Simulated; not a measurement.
# Ba3P2O8, a composed functional: a self-consistent calculation at fixed positions

Program: an electronic-structure code (development build), plane waves with its own PAW datasets. The cell is strained, with displaced atoms. It was generated, and needn't be a real material.

## Input

Lengths are in Å, energies in eV and positions fractional. Keys for the starting density, mixing and convergence are left out.

```yaml
crystal:
  lattice:
    - [5.577813, 0.041596, -0.04857]
    - [-2.752884, 4.888581, 0.13066]
    - [-2.837555, 1.769059, 6.997322]
  atoms:
    - { symbol: Ba, position: [0.992785, 0.002953, 0.991947] }
    - { symbol: Ba, position: [0.224181, 0.792117, 0.63472] }
    - { symbol: Ba, position: [0.792343, 0.210484, 0.372227] }
    - { symbol: P, position: [0.411486, 0.591053, 0.22649] }
    - { symbol: P, position: [0.613266, 0.415386, 0.779356] }
    - { symbol: O, position: [0.336672, 0.663268, 0.996931] }
    - { symbol: O, position: [0.673123, 0.351988, 0.986596] }
    - { symbol: O, position: [0.311342, 0.708853, 0.302844] }
    - { symbol: O, position: [0.279246, 0.270847, 0.307702] }
    - { symbol: O, position: [0.728729, 0.732937, 0.282799] }
    - { symbol: O, position: [0.700386, 0.280166, 0.705827] }
    - { symbol: O, position: [0.299166, 0.312494, 0.689947] }
    - { symbol: O, position: [0.71656, 0.713013, 0.690051] }
kpoints:
  mp_grid: { grid: [4, 4, 3], shift: [0.0, 0.5, 0.5] }
magnetization:
  spin_polarized: false
scf:
  occupations: { method: gaussian, width: 0.1291 }
  lower_state_search: "off"
hamiltonian:
  pseudopotentials: { kind: paw }
  xc: { exchange: rpbe, correlation: lda }
basis:
  ecutwfc: 420
```

## Result

- Free energy: -24249.4600 eV per cell, -1865.3431 eV per atom (its zero depends on the PAW datasets)
- Energy extrapolated to zero smearing: -24249.4600 eV per cell
- Valence electrons: 88
- k-points at the start of the run: 24
- Spin: not polarised

Electrons near each atom are the smooth valence density's integral over a sphere (radii in Å: Ba 1.40, P 1.39, O 0.95). The spheres may overlap, only waves up to 11 Å⁻¹ are summed, and the values aren't ionic charges.

| Atom | Electrons |
|---|---|
| Ba 1 | 7.38 |
| Ba 2 | 7.41 |
| Ba 3 | 7.39 |
| P 4 | 10.50 |
| P 5 | 11.82 |
| O 6 | 5.89 |
| O 7 | 6.05 |
| O 8 | 6.09 |
| O 9 | 5.97 |
| O 10 | 5.98 |
| O 11 | 6.10 |
| O 12 | 5.99 |
| O 13 | 6.10 |

Long-wave Fourier components of the smooth valence density, as the integral over the cell of the density times exp(-iG·r), in electrons:

| h k l | d, Å | Re | Im |
|---|---|---|---|
| 0 0 1 | 6.932 | -0.91 | 1.04 |
| 1 0 0 | 4.758 | -9.80 | 0.95 |
| 1 -1 -1 | 4.731 | -10.5 | 0.75 |
| 0 1 0 | 4.728 | -9.11 | 0.46 |
| 0 1 1 | 4.514 | 4.37 | -0.70 |
| 1 0 -1 | 4.408 | 5.51 | 2.16 |
| 1 -1 0 | 4.310 | 5.33 | 1.43 |
| 1 -1 -2 | 3.600 | -4.51 | 1.57 |
| 1 0 1 | 3.569 | -4.92 | 0.57 |
| 0 1 -1 | 3.492 | -6.51 | 2.20 |
| 0 0 2 | 3.466 | -13.9 | 0.54 |
| 0 1 2 | 3.243 | 10.9 | -0.05 |
| 1 0 -2 | 3.156 | 9.42 | -1.63 |
| 1 -1 1 | 3.092 | 10.4 | -1.51 |

This state isn't known to be the ground state.
